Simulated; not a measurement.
# Se7Y7, PBE: a self-consistent calculation at fixed positions

Program: an electronic-structure code (development build), plane waves with its own PAW datasets. The cell is a slab in vacuum. It was generated, and needn't be a real material.

## Input

Lengths are in Å, energies in eV and positions fractional. Keys for the starting density, mixing and convergence are left out.

```yaml
crystal:
  lattice:
    - [4.069686, 0.0, 0.0]
    - [-1.980406, -6.828506, 0.0]
    - [0.0, 0.0, 27.49381285]
  atoms:
    - { symbol: Se, position: [0.475097, 0.653609, 0.29172451] }
    - { symbol: Se, position: [0.165734, 0.038592, 0.35990219] }
    - { symbol: Se, position: [0.89485, 0.520373, 0.41841269] }
    - { symbol: Se, position: [0.642731, 0.96693, 0.48413434] }
    - { symbol: Se, position: [0.296436, 0.44614, 0.55102776] }
    - { symbol: Se, position: [0.059713, 0.8546, 0.61746434] }
    - { symbol: Se, position: [0.833873, 0.352325, 0.68191743] }
    - { symbol: "Y", position: [0.833643, 0.372128, 0.33032086] }
    - { symbol: "Y", position: [0.502078, 0.770424, 0.38982354] }
    - { symbol: "Y", position: [0.207046, 0.231275, 0.45160002] }
    - { symbol: "Y", position: [0.979074, 0.709524, 0.51534778] }
    - { symbol: "Y", position: [0.728852, 0.133044, 0.57896738] }
    - { symbol: "Y", position: [0.443234, 0.592136, 0.64979987] }
    - { symbol: "Y", position: [0.164568, 0.063806, 0.70827549] }
kpoints:
  mp_grid: { grid: [5, 3, 1], shift: [0.0, 0.0, 0.0] }
magnetization:
  spin_polarized: false
scf:
  occupations: { method: fermi_dirac }
hamiltonian:
  pseudopotentials: { kind: paw }
  xc: pbe
basis:
  ecutwfc: 420
```

## Result

- Free energy: -65244.8955 eV per cell, -4660.3497 eV per atom (its zero depends on the PAW datasets)
- Energy extrapolated to zero smearing: -65244.7369 eV per cell
- Valence electrons: 189
- k-points at the start of the run: 8
- Spin: not polarised

Electrons near each atom are the smooth valence density's integral over a sphere (radii in Å: Se 1.40, Y 1.40). The spheres may overlap, only waves up to 11 Å⁻¹ are summed, and the values aren't ionic charges.

| Atom | Electrons |
|---|---|
| Se 1 | 14.96 |
| Se 2 | 15.10 |
| Se 3 | 15.29 |
| Se 4 | 15.27 |
| Se 5 | 15.15 |
| Se 6 | 15.18 |
| Se 7 | 15.15 |
| Y 8 | 8.81 |
| Y 9 | 8.94 |
| Y 10 | 8.90 |
| Y 11 | 8.93 |
| Y 12 | 8.84 |
| Y 13 | 8.89 |
| Y 14 | 8.75 |

Long-wave Fourier components of the smooth valence density, as its integral over the cell times exp(-iG·r), in electrons:

| h k l | d, Å | Re | Im |
|---|---|---|---|
| 0 0 1 | 27.494 | -131 | -1.07 |
| 0 0 2 | 13.747 | 19.4 | 2.03 |
| 0 0 3 | 9.165 | 39.0 | -2.98 |
| 0 0 4 | 6.873 | -19.4 | 3.47 |
| 0 1 0 | 6.829 | -7.57 | 5.78 |
| 0 1 1 | 6.627 | 15.7 | 0.85 |
| 0 1 -1 | 6.627 | -11.8 | -10.2 |
| 0 1 2 | 6.116 | 3.00 | 3.85 |
| 0 1 -2 | 6.116 | 11.4 | 1.77 |
| 0 0 5 | 5.499 | -15.5 | -1.60 |
| 0 1 3 | 5.476 | -21.6 | -9.73 |
| 0 1 -3 | 5.476 | 7.15 | 7.54 |
| 0 1 4 | 4.844 | 9.98 | -0.48 |
| 0 1 -4 | 4.844 | -13.3 | -5.10 |

This state isn't known to be the ground state.
